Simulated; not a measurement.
# K4O6Pb4, RPBE: a self-consistent calculation at fixed positions

Program: an electronic-structure code (development build), plane waves with its own PAW datasets. The cell matches entry 1527769 of the Crystallography Open Database, at 1.003 times its volume per atom.

## Input

Lengths are in Å, energies in eV and positions fractional. Keys for the starting density, mixing and convergence are left out.

```yaml
crystal:
  lattice:
    - [-4.213944, 4.213944, 4.213944]
    - [4.213944, -4.213944, 4.213944]
    - [4.213944, 4.213944, -4.213944]
  atoms:
    - { symbol: K, position: [0.0464, 0.0464, 0.0464] }
    - { symbol: K, position: [0.5, 0.0, 0.4536] }
    - { symbol: K, position: [0.4536, 0.5, 0.0] }
    - { symbol: K, position: [0.0, 0.4536, 0.5] }
    - { symbol: O, position: [0.25, 0.5387, 0.2887] }
    - { symbol: O, position: [0.75, 0.9613, 0.2113] }
    - { symbol: O, position: [0.2887, 0.25, 0.5387] }
    - { symbol: O, position: [0.2113, 0.75, 0.9613] }
    - { symbol: O, position: [0.5387, 0.2887, 0.25] }
    - { symbol: O, position: [0.9613, 0.2113, 0.75] }
    - { symbol: Pb, position: [0.5124, 0.5124, 0.5124] }
    - { symbol: Pb, position: [0.5, 0.0, 0.9876] }
    - { symbol: Pb, position: [0.9876, 0.5, 0.0] }
    - { symbol: Pb, position: [0.0, 0.9876, 0.5] }
kpoints:
  mp_grid: { grid: [3, 3, 3], shift: [0.0, 0.0, 0.0] }
magnetization:
  spin_polarized: false
scf:
  occupations: { method: fermi_dirac }
  lower_state_search: "off"
hamiltonian:
  pseudopotentials: { kind: paw }
  xc: rpbe
basis:
  ecutwfc: 420
```

## Result

- Free energy: -57272.3733 eV per cell, -4090.8838 eV per atom (its zero depends on the PAW datasets)
- Energy extrapolated to zero smearing: -57272.3733 eV per cell
- Valence electrons: 128
- k-points at the start of the run: 4
- Spin: not polarised

Electrons near each atom are the smooth valence density's integral over a sphere (radii in Å: K 1.40, O 0.95, Pb 1.40). The spheres may overlap, only waves up to 11 Å⁻¹ are summed, and the values aren't ionic charges.

| Atom | Electrons |
|---|---|
| K 1 | 7.88 |
| K 2 | 7.88 |
| K 3 | 7.88 |
| K 4 | 7.88 |
| O 5 | 5.64 |
| O 6 | 5.64 |
| O 7 | 5.64 |
| O 8 | 5.64 |
| O 9 | 5.64 |
| O 10 | 5.64 |
| Pb 11 | 12.12 |
| Pb 12 | 12.12 |
| Pb 13 | 12.12 |
| Pb 14 | 12.12 |

Long-wave Fourier components of the smooth valence density, as its integral over the cell times exp(-iG·r), in electrons:

| h k l | d, Å | Re | Im |
|---|---|---|---|
| 0 0 1 | 5.959 | 0.00 | -10.8 |
| 0 1 0 | 5.959 | 0.00 | -10.8 |
| 0 1 -1 | 5.959 | 0.00 | 10.8 |
| 1 0 0 | 5.959 | 0.00 | -10.8 |
| 1 0 -1 | 5.959 | 0.00 | -10.8 |
| 1 -1 0 | 5.959 | 0.00 | 10.8 |
| 1 1 -1 | 4.214 | -23.8 | 0.00 |
| 1 -1 1 | 4.214 | -23.8 | 0.00 |
| 1 -1 -1 | 4.214 | -23.8 | 0.00 |
| 2 -1 -1 | 3.441 | -3.49 | 7.46 |
| 0 1 1 | 3.441 | 3.49 | 7.46 |
| 0 1 -2 | 3.441 | 3.49 | 7.46 |
| 1 0 1 | 3.441 | 3.49 | 7.46 |
| 1 0 -2 | 3.441 | -3.49 | -7.46 |

This state isn't known to be the ground state.
